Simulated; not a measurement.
# SBeO4Sn4Tl4, a composed functional: a self-consistent calculation at fixed positions

Program: an electronic-structure code (development build), plane waves with its own PAW datasets. The cell is a stack of two films. It was generated, and needn't be a real material.

## Input

Lengths are in Å, energies in eV and positions fractional. Keys for the starting density, mixing and convergence are left out.

```yaml
crystal:
  lattice:
    - [4.200676, -0.003521, 0.00017]
    - [0.004196, -5.016373, -0.00305]
    - [0.00063, 0.009493, 15.569321]
  atoms:
    - { symbol: S, position: [0.378968, 0.46481, 0.026163] }
    - { symbol: Be, position: [0.872394, 0.469104, 0.133211] }
    - { symbol: O, position: [0.755843, 0.183913, 0.18078] }
    - { symbol: O, position: [0.611982, 0.589446, 0.078266] }
    - { symbol: O, position: [0.978559, 0.702764, 0.176401] }
    - { symbol: O, position: [0.162825, 0.315409, 0.068175] }
    - { symbol: Sn, position: [0.029911, 0.173698, 0.341132] }
    - { symbol: Sn, position: [0.02722, 0.653144, 0.519742] }
    - { symbol: Sn, position: [0.042699, 0.115468, 0.689999] }
    - { symbol: Sn, position: [0.072127, 0.645787, 0.884314] }
    - { symbol: Tl, position: [0.559754, 0.64302, 0.340754] }
    - { symbol: Tl, position: [0.537185, 0.116617, 0.513093] }
    - { symbol: Tl, position: [0.5216, 0.608726, 0.698391] }
    - { symbol: Tl, position: [0.565921, 0.085623, 0.885149] }
kpoints:
  mp_grid: { grid: [4, 4, 2], shift: [0.5, 0.0, 0.0] }
magnetization:
  spin_polarized: false
scf:
  occupations: { method: fermi_dirac }
  lower_state_search: "off"
hamiltonian:
  pseudopotentials: { kind: paw }
  xc:
    exchange: { pbe: { weight: 1.0, kappa: 1.263, mu: 0.2637 } }
    correlation: pbesol
basis:
  ecutwfc: 420
```

## Result

- Free energy: -73807.1258 eV per cell, -5271.9376 eV per atom (its zero depends on the PAW datasets)
- Energy extrapolated to zero smearing: -73806.9711 eV per cell
- Valence electrons: 140
- k-points at the start of the run: 16
- Spin: not polarised

Electrons near each atom are the smooth valence density's integral over a sphere (radii in Å: S 1.32, Be 1.31, O 0.95, Sn 1.40, Tl 1.40). The spheres may overlap, only waves up to 11 Å⁻¹ are summed, and the values aren't ionic charges.

| Atom | Electrons |
|---|---|
| S 1 | 8.66 |
| Be 2 | 5.34 |
| O 3 | 5.42 |
| O 4 | 6.10 |
| O 5 | 5.56 |
| O 6 | 6.14 |
| Sn 7 | 11.98 |
| Sn 8 | 12.11 |
| Sn 9 | 12.09 |
| Sn 10 | 12.13 |
| Tl 11 | 11.21 |
| Tl 12 | 11.29 |
| Tl 13 | 11.27 |
| Tl 14 | 11.26 |

Long-wave Fourier components of the smooth valence density, as its integral over the cell times exp(-iG·r), in electrons:

| h k l | d, Å | Re | Im |
|---|---|---|---|
| 0 0 1 | 15.569 | -6.89 | 4.27 |
| 0 0 2 | 7.785 | 2.44 | 3.75 |
| 0 0 3 | 5.190 | 1.03 | -0.23 |
| 0 1 0 | 5.016 | -8.95 | 0.16 |
| 0 1 -1 | 4.776 | -5.48 | -6.72 |
| 0 1 1 | 4.773 | -14.6 | 5.49 |
| 0 1 -2 | 4.219 | -2.66 | -5.55 |
| 0 1 2 | 4.214 | -8.83 | 8.09 |
| 1 0 0 | 4.201 | 6.55 | 2.54 |
| 1 0 1 | 4.056 | 5.37 | -5.36 |
| 1 0 -1 | 4.056 | -11.2 | 2.00 |
| 0 0 4 | 3.892 | -13.4 | 0.02 |
| 1 0 2 | 3.697 | -3.21 | -8.86 |
| 1 0 -2 | 3.697 | -7.61 | -3.42 |

This state isn't known to be the ground state.
